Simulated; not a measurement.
# I4Au4, r2SCAN: a self-consistent calculation at fixed positions

Program: an electronic-structure code (development build), plane waves with its own PAW datasets. The cell is a crystal's, with a point defect. It was generated, and needn't be a real material.

## Input

Lengths are in Å, energies in eV and positions fractional. Keys for the starting density, mixing and convergence are left out.

```yaml
crystal:
  lattice:
    - [4.415777, 0.05584, 0.032647]
    - [0.05584, 4.457995, -0.073464]
    - [0.103044, -0.231875, 13.718909]
  atoms:
    - { symbol: I, position: [0.001427, 0.048781, 0.006703] }
    - { symbol: Au, position: [0.494316, 0.037987, 0.506647] }
    - { symbol: Au, position: [0.448851, 0.569588, 0.007976] }
    - { symbol: Au, position: [0.992994, 0.56567, 0.510529] }
    - { symbol: I, position: [0.246729, 0.269892, 0.137518] }
    - { symbol: I, position: [0.236686, 0.264117, 0.634869] }
    - { symbol: I, position: [0.744067, 0.653452, 0.358334] }
    - { symbol: Au, position: [0.76756, 0.755196, 0.821091] }
kpoints:
  mp_grid: { grid: [4, 4, 2], shift: [0.5, 0.0, 0.5] }
magnetization:
  spin_polarized: false
scf:
  occupations: { method: fermi_dirac, width: 0.0133 }
  lower_state_search: "off"
hamiltonian:
  pseudopotentials: { kind: paw }
  xc: r2scan
basis:
  ecutwfc: 500
```

## Result

- Free energy: -82759.7034 eV per cell, -10344.9629 eV per atom (its zero depends on the PAW datasets)
- Energy extrapolated to zero smearing: -82759.7034 eV per cell
- Valence electrons: 144
- k-points at the start of the run: 16
- Spin: not polarised

Electrons near each atom are the smooth valence density's integral over a sphere (radii in Å: I 1.40, Au 1.40). The spheres may overlap, only waves up to 11 Å⁻¹ are summed, and the values aren't ionic charges.

| Atom | Electrons |
|---|---|
| I 1 | 15.32 |
| Au 2 | 18.04 |
| Au 3 | 17.89 |
| Au 4 | 18.07 |
| I 5 | 15.46 |
| I 6 | 15.41 |
| I 7 | 15.21 |
| Au 8 | 17.66 |

Long-wave Fourier components of the smooth valence density, as its integral over the cell times exp(-iG·r), in electrons:

| h k l | d, Å | Re | Im |
|---|---|---|---|
| 0 0 1 | 13.712 | -4.60 | 4.15 |
| 0 0 2 | 6.856 | 48.0 | -8.21 |
| 0 0 3 | 4.571 | -5.41 | -7.93 |
| 0 1 0 | 4.455 | -10.2 | 4.92 |
| 1 0 0 | 4.414 | 1.19 | -2.62 |
| 0 1 -1 | 4.279 | 7.79 | -6.29 |
| 1 0 1 | 4.221 | -4.58 | -3.43 |
| 0 1 1 | 4.196 | -2.91 | 6.33 |
| 1 0 -1 | 4.183 | 2.93 | -9.18 |
| 0 1 -2 | 3.794 | 44.3 | 0.03 |
| 1 0 2 | 3.738 | -48.4 | -12.9 |
| 1 0 -2 | 3.686 | 43.4 | -11.3 |
| 0 1 2 | 3.679 | -41.4 | -5.81 |
| 0 0 4 | 3.428 | 14.4 | -21.4 |

This state isn't known to be the ground state.
